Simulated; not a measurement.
# Ba3In2O6, r2SCAN: a self-consistent calculation at fixed positions

Program: an electronic-structure code (development build), plane waves with its own PAW datasets. The cell matches entry 2002418 of the Crystallography Open Database, at 1.008 times its volume per atom.

## Input

Lengths are in Å, energies in eV and positions fractional. Keys for the starting density, mixing and convergence are left out.

```yaml
crystal:
  lattice:
    - [0.0, 4.197258, 0.0]
    - [4.197258, 0.0, 0.0]
    - [2.098629, 2.098629, -10.879146]
  atoms:
    - { symbol: Ba, position: [0.5, 0.5, 0.0] }
    - { symbol: Ba, position: [0.3167, 0.3167, 0.3666] }
    - { symbol: Ba, position: [0.6833, 0.6833, 0.6334] }
    - { symbol: In, position: [0.1019, 0.1019, 0.7962] }
    - { symbol: In, position: [0.8981, 0.8981, 0.2038] }
    - { symbol: O, position: [0.584, 0.084, 0.832] }
    - { symbol: O, position: [0.084, 0.584, 0.832] }
    - { symbol: O, position: [0.416, 0.916, 0.168] }
    - { symbol: O, position: [0.916, 0.416, 0.168] }
    - { symbol: O, position: [0.2, 0.2, 0.6] }
    - { symbol: O, position: [0.8, 0.8, 0.4] }
kpoints:
  mp_grid: { grid: [5, 5, 2], shift: [0.5, 0.5, 0.5] }
magnetization:
  spin_polarized: false
scf:
  occupations: { method: methfessel_paxton, width: 0.2549 }
  lower_state_search: "off"
hamiltonian:
  pseudopotentials: { kind: paw }
  xc: r2scan
basis:
  ecutwfc: 500
```

## Result

- Free energy: -32539.4264 eV per cell, -2958.1297 eV per atom (its zero depends on the PAW datasets)
- Energy extrapolated to zero smearing: -32539.4264 eV per cell
- Valence electrons: 92
- k-points at the start of the run: 15
- Spin: not polarised

Electrons near each atom are the smooth valence density's integral over a sphere (radii in Å: Ba 1.40, In 1.40, O 0.95). The spheres may overlap, only waves up to 11 Å⁻¹ are summed, and the values aren't ionic charges.

| Atom | Electrons |
|---|---|
| Ba 1 | 7.41 |
| Ba 2 | 7.37 |
| Ba 3 | 7.37 |
| In 4 | 11.68 |
| In 5 | 11.68 |
| O 6 | 5.69 |
| O 7 | 5.69 |
| O 8 | 5.69 |
| O 9 | 5.69 |
| O 10 | 5.63 |
| O 11 | 5.63 |

Long-wave Fourier components of the smooth valence density, as its integral over the cell times exp(-iG·r), in electrons:

| h k l | d, Å | Re | Im |
|---|---|---|---|
| 0 0 1 | 10.879 | 6.05 | 0.00 |
| 0 0 2 | 5.440 | -20.5 | 0.00 |
| 0 1 0 | 4.121 | 8.26 | 0.00 |
| 0 1 1 | 4.121 | 8.26 | 0.00 |
| 1 0 0 | 4.121 | 8.26 | 0.00 |
| 1 0 1 | 4.121 | 8.26 | 0.00 |
| 0 1 2 | 3.633 | -10.1 | 0.00 |
| 0 1 -1 | 3.633 | -10.1 | 0.00 |
| 1 0 2 | 3.633 | -10.1 | 0.00 |
| 1 0 -1 | 3.633 | -10.1 | 0.00 |
| 0 0 3 | 3.626 | -18.3 | 0.00 |
| 0 1 3 | 3.021 | -15.4 | 0.00 |
| 0 1 -2 | 3.021 | -15.4 | 0.00 |
| 1 0 3 | 3.021 | -15.4 | 0.00 |

This state isn't known to be the ground state.
